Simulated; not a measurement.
# Sm4Sb4Pt4, a composed functional: a self-consistent calculation at fixed positions

Program: an electronic-structure code (development build), plane waves with its own PAW datasets. The cell is a known structure type with other elements put in, at an estimated volume. It was generated, and needn't be a real material.

## Input

Lengths are in Å, energies in eV and positions fractional. Keys for the starting density, mixing and convergence are left out.

```yaml
crystal:
  lattice:
    - [2.25328975, 3.90281658, 0.0]
    - [-2.25329873, 3.90281658, 0.0]
    - [0.0, 0.0, 16.35315821]
  atoms:
    - { symbol: Sm, position: [0.0, 0.0, 0.0] }
    - { symbol: Sm, position: [0.0, 0.0, 0.5] }
    - { symbol: Sb, position: [0.33333, 0.33334, 0.1128] }
    - { symbol: Sb, position: [0.66667, 0.66666, 0.6128] }
    - { symbol: Sb, position: [0.33333, 0.33334, 0.3872] }
    - { symbol: Sb, position: [0.66667, 0.66666, 0.8872] }
    - { symbol: Pt, position: [0.33333, 0.33334, 0.65742] }
    - { symbol: Pt, position: [0.66667, 0.66666, 0.15742] }
    - { symbol: Pt, position: [0.33333, 0.33334, 0.84258] }
    - { symbol: Pt, position: [0.66667, 0.66666, 0.34258] }
    - { symbol: Sm, position: [0.0, 0.0, 0.25] }
    - { symbol: Sm, position: [0.0, 0.0, 0.75] }
kpoints:
  mp_grid: { grid: [5, 5, 2], shift: [0.0, 0.0, 0.5] }
magnetization:
  spin_polarized: false
scf:
  occupations: { method: fermi_dirac }
  lower_state_search: "off"
hamiltonian:
  pseudopotentials: { kind: paw }
  xc: { exchange: { rpw86: 0.4, slater: 0.6 }, correlation: lyp }
basis:
  ecutwfc: 420
```

## Result

- Free energy: -107181.5258 eV per cell, -8931.7938 eV per atom (its zero depends on the PAW datasets)
- Energy extrapolated to zero smearing: -107179.9087 eV per cell
- Valence electrons: 196
- k-points at the start of the run: 5
- Spin: not polarised

Electrons near each atom are the smooth valence density's integral over a sphere (radii in Å: Sm 1.40, Sb 1.40, Pt 1.40). The spheres may overlap, only waves up to 11 Å⁻¹ are summed, and the values aren't ionic charges.

| Atom | Electrons |
|---|---|
| Sm 1 | 13.68 |
| Sm 2 | 13.68 |
| Sb 3 | 13.30 |
| Sb 4 | 13.30 |
| Sb 5 | 13.30 |
| Sb 6 | 13.30 |
| Pt 7 | 17.03 |
| Pt 8 | 17.03 |
| Pt 9 | 17.03 |
| Pt 10 | 17.03 |
| Sm 11 | 13.73 |
| Sm 12 | 13.73 |

Long-wave Fourier components of the smooth valence density, as the integral over the cell of the density times exp(-iG·r), in electrons:

| h k l | d, Å | Re | Im |
|---|---|---|---|
| 0 0 2 | 8.177 | -18.2 | 0.00 |
| 0 0 4 | 4.088 | -34.8 | 0.00 |
| 0 1 0 | 3.903 | -5.15 | 0.00 |
| 1 0 0 | 3.903 | -5.15 | 0.00 |
| 1 1 0 | 3.903 | -5.15 | 0.00 |
| 0 1 1 | 3.796 | 14.0 | 0.00 |
| 0 1 -1 | 3.796 | -14.0 | 0.00 |
| 1 0 1 | 3.796 | 14.0 | 0.00 |
| 1 0 -1 | 3.796 | -14.0 | 0.00 |
| 1 1 1 | 3.796 | -14.0 | 0.00 |
| 1 1 -1 | 3.796 | 14.0 | 0.00 |
| 0 1 2 | 3.522 | 6.65 | 0.00 |
| 0 1 -2 | 3.522 | 6.65 | 0.00 |
| 1 0 2 | 3.522 | 6.65 | 0.00 |

This state isn't known to be the ground state. Spin polarisation was switched off, and a magnetic state may lie much lower.
